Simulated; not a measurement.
# La3Br3Ga, PBE: a self-consistent calculation at fixed positions

Program: an electronic-structure code (development build), plane waves with its own PAW datasets. The cell is a slab in vacuum. It was generated, and needn't be a real material.

## Input

Lengths are in Å, energies in eV and positions fractional. Keys for the starting density, mixing and convergence are left out.

```yaml
crystal:
  lattice:
    - [5.968018, 0.0, 0.0]
    - [-0.096833, -8.277667, 0.0]
    - [0.0, 0.0, 18.98890753]
  atoms:
    - { symbol: La, position: [0.507443, 0.887343, 0.44650809] }
    - { symbol: La, position: [0.006457, 0.132621, 0.55198315] }
    - { symbol: La, position: [0.492823, 0.38072, 0.45091875] }
    - { symbol: Br, position: [0.512907, 0.628451, 0.55605699] }
    - { symbol: Br, position: [0.002171, 0.876631, 0.44394301] }
    - { symbol: Br, position: [0.003138, 0.383734, 0.44397757] }
    - { symbol: Ga, position: [0.487907, 0.11958, 0.55338885] }
kpoints:
  mp_grid: { grid: [3, 2, 1], shift: [0.0, 0.5, 0.0] }
magnetization:
  spin_polarized: false
scf:
  occupations: { method: fermi_dirac }
hamiltonian:
  pseudopotentials: { kind: paw }
  xc: pbe
basis:
  ecutwfc: 420
```

## Result

- Free energy: -30888.6471 eV per cell, -4412.6639 eV per atom (its zero depends on the PAW datasets)
- Energy extrapolated to zero smearing: -30888.5623 eV per cell
- Valence electrons: 67
- k-points at the start of the run: 3
- Spin: not polarised

Electrons near each atom are the smooth valence density's integral over a sphere (radii in Å: La 1.40, Br 1.40, Ga 1.40). The spheres may overlap, only waves up to 11 Å⁻¹ are summed, and the values aren't ionic charges.

| Atom | Electrons |
|---|---|
| La 1 | 8.24 |
| La 2 | 8.24 |
| La 3 | 8.24 |
| Br 4 | 6.09 |
| Br 5 | 6.15 |
| Br 6 | 6.16 |
| Ga 7 | 12.11 |

Long-wave Fourier components of the smooth valence density, as its integral over the cell times exp(-iG·r), in electrons:

| h k l | d, Å | Re | Im |
|---|---|---|---|
| 0 0 1 | 18.989 | -61.8 | -1.38 |
| 0 0 2 | 9.495 | 48.0 | 2.02 |
| 0 1 0 | 8.278 | 11.0 | -10.9 |
| 0 1 1 | 7.588 | -6.80 | 13.4 |
| 0 1 -1 | 7.588 | -13.8 | 7.04 |
| 0 0 3 | 6.330 | -29.6 | -1.68 |
| 0 1 2 | 6.239 | 1.98 | -14.4 |
| 0 1 -2 | 6.239 | 14.5 | -2.64 |
| 1 0 0 | 5.968 | -14.5 | -0.96 |
| 1 0 1 | 5.693 | 13.8 | -1.52 |
| 1 0 -1 | 5.693 | 13.3 | 3.33 |
| 1 0 2 | 5.053 | -11.3 | 3.64 |
| 1 0 -2 | 5.053 | -10.6 | -5.11 |
| 0 1 3 | 5.028 | 2.57 | 13.6 |

This state isn't known to be the ground state.
